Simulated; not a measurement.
# CsSbBr6, PBE: a self-consistent calculation at fixed positions

Program: an electronic-structure code (development build), plane waves with its own PAW datasets. The cell is a known structure type with other elements put in, then strained and with its atoms displaced. It was generated, and needn't be a real material.

## Input

Lengths are in Å, energies in eV and positions fractional. Keys for the starting density, mixing and convergence are left out.

```yaml
crystal:
  lattice:
    - [4.819696, 2.94671, 3.337257]
    - [-4.85357, 2.830535, 3.482134]
    - [-0.117547, -5.810095, 3.436915]
  atoms:
    - { symbol: Cs, position: [0.508399, 0.495565, 0.486962] }
    - { symbol: Sb, position: [0.004725, 0.003238, 0.999268] }
    - { symbol: Br, position: [0.19806, 0.295916, 0.913591] }
    - { symbol: Br, position: [0.922318, 0.217415, 0.277147] }
    - { symbol: Br, position: [0.283187, 0.910932, 0.194562] }
    - { symbol: Br, position: [0.810693, 0.723095, 0.06538] }
    - { symbol: Br, position: [0.081423, 0.793429, 0.710882] }
    - { symbol: Br, position: [0.724397, 0.081857, 0.809194] }
kpoints:
  mp_grid: { grid: [3, 3, 3], shift: [0.5, 0.0, 0.0] }
magnetization:
  spin_polarized: false
scf:
  occupations: { method: fermi_dirac }
  lower_state_search: "off"
hamiltonian:
  pseudopotentials: { kind: paw }
  xc: pbe
basis:
  ecutwfc: 420
```

## Result

- Free energy: -28856.7023 eV per cell, -3607.0878 eV per atom (its zero depends on the PAW datasets)
- Energy extrapolated to zero smearing: -28856.7023 eV per cell
- Valence electrons: 66
- k-points at the start of the run: 14
- Spin: not polarised

Electrons near each atom are the smooth valence density's integral over a sphere (radii in Å: Cs 1.40, Sb 1.40, Br 1.40). The spheres may overlap, only waves up to 11 Å⁻¹ are summed, and the values aren't ionic charges.

| Atom | Electrons |
|---|---|
| Cs 1 | 6.67 |
| Sb 2 | 13.99 |
| Br 3 | 6.21 |
| Br 4 | 6.22 |
| Br 5 | 6.31 |
| Br 6 | 6.31 |
| Br 7 | 6.20 |
| Br 8 | 6.37 |

Long-wave Fourier components of the smooth valence density, as its integral over the cell times exp(-iG·r), in electrons:

| h k l | d, Å | Re | Im |
|---|---|---|---|
| 0 0 1 | 6.651 | 18.3 | 0.07 |
| 0 1 0 | 6.556 | 16.3 | -0.17 |
| 1 0 0 | 6.468 | 18.4 | -0.22 |
| 1 0 -1 | 5.024 | 18.2 | -0.84 |
| 0 1 -1 | 4.922 | 18.2 | -0.50 |
| 1 -1 0 | 4.834 | 16.3 | -0.04 |
| 0 1 1 | 4.452 | 16.4 | 0.46 |
| 1 1 0 | 4.405 | 16.4 | -0.14 |
| 1 0 1 | 4.327 | 16.4 | 0.53 |
| 1 1 -1 | 3.995 | 11.3 | 0.83 |
| 1 -1 -1 | 3.981 | 10.7 | 0.31 |
| 1 -1 1 | 3.843 | 10.3 | 1.28 |
| 1 1 1 | 3.418 | -11.4 | -0.36 |
| 0 0 2 | 3.326 | 5.54 | 0.82 |

This state isn't known to be the ground state.
